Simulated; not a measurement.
# BiK3F6, a composed functional: a self-consistent calculation at fixed positions

Program: an electronic-structure code (development build), plane waves with its own PAW datasets. The cell is a known structure type with other elements put in, then strained and with its atoms displaced. It was generated, and needn't be a real material.

## Input

Lengths are in Å, energies in eV and positions fractional. Keys for the starting density, mixing and convergence are left out.

```yaml
crystal:
  lattice:
    - [-0.006495, 4.623044, 4.632387]
    - [4.617678, -0.011766, 4.637658]
    - [4.601464, 4.612101, 0.004448]
  atoms:
    - { symbol: Bi, position: [0.996703, 0.995864, 0.007216] }
    - { symbol: K, position: [0.239681, 0.245862, 0.259702] }
    - { symbol: K, position: [0.750009, 0.750171, 0.752439] }
    - { symbol: K, position: [0.49805, 0.498246, 0.503728] }
    - { symbol: F, position: [0.78618, 0.201926, 0.213931] }
    - { symbol: F, position: [0.205888, 0.792777, 0.205565] }
    - { symbol: F, position: [0.199494, 0.800099, 0.798251] }
    - { symbol: F, position: [0.791018, 0.199013, 0.800372] }
    - { symbol: F, position: [0.197144, 0.209938, 0.792612] }
    - { symbol: F, position: [0.779887, 0.808591, 0.204362] }
kpoints:
  mp_grid: { grid: [4, 4, 4], shift: [0.0, 0.0, 0.0] }
magnetization:
  spin_polarized: false
scf:
  occupations: { method: tetrahedron }
  lower_state_search: "off"
hamiltonian:
  pseudopotentials: { kind: paw }
  xc: { exchange: b88, correlation: lda }
basis:
  ecutwfc: 420
```

## Result

- Free energy: -22143.3555 eV per cell, -2214.3356 eV per atom (its zero depends on the PAW datasets)
- Valence electrons: 84
- k-points at the start of the run: 36
- Spin: not polarised

Electrons near each atom are the smooth valence density's integral over a sphere (radii in Å: Bi 1.40, K 1.40, F 0.96). The spheres may overlap, only waves up to 11 Å⁻¹ are summed, and the values aren't ionic charges.

| Atom | Electrons |
|---|---|
| Bi 1 | 14.49 |
| K 2 | 7.79 |
| K 3 | 7.79 |
| K 4 | 7.86 |
| F 5 | 6.84 |
| F 6 | 6.85 |
| F 7 | 6.86 |
| F 8 | 6.84 |
| F 9 | 6.83 |
| F 10 | 6.85 |

Long-wave Fourier components of the smooth valence density, as its integral over the cell times exp(-iG·r), in electrons:

| h k l | d, Å | Re | Im |
|---|---|---|---|
| 0 1 0 | 5.351 | 16.6 | 0.03 |
| 1 0 0 | 5.343 | 15.4 | 0.60 |
| 1 1 1 | 5.333 | 15.4 | 0.13 |
| 0 0 1 | 5.326 | 15.1 | -0.52 |
| 1 1 0 | 4.633 | 19.3 | 0.86 |
| 1 0 1 | 4.623 | 19.2 | 0.98 |
| 0 1 1 | 4.613 | 19.3 | -0.01 |
| 1 -1 0 | 3.273 | 16.8 | 1.35 |
| 0 1 -1 | 3.273 | 17.1 | 1.95 |
| 2 1 1 | 3.272 | 16.6 | -0.03 |
| 1 2 1 | 3.272 | 17.3 | 1.37 |
| 1 0 -1 | 3.265 | 16.4 | 0.39 |
| 1 1 2 | 3.257 | 16.8 | -0.09 |
| 1 2 0 | 2.795 | 0.73 | 1.01 |

This state isn't known to be the ground state.
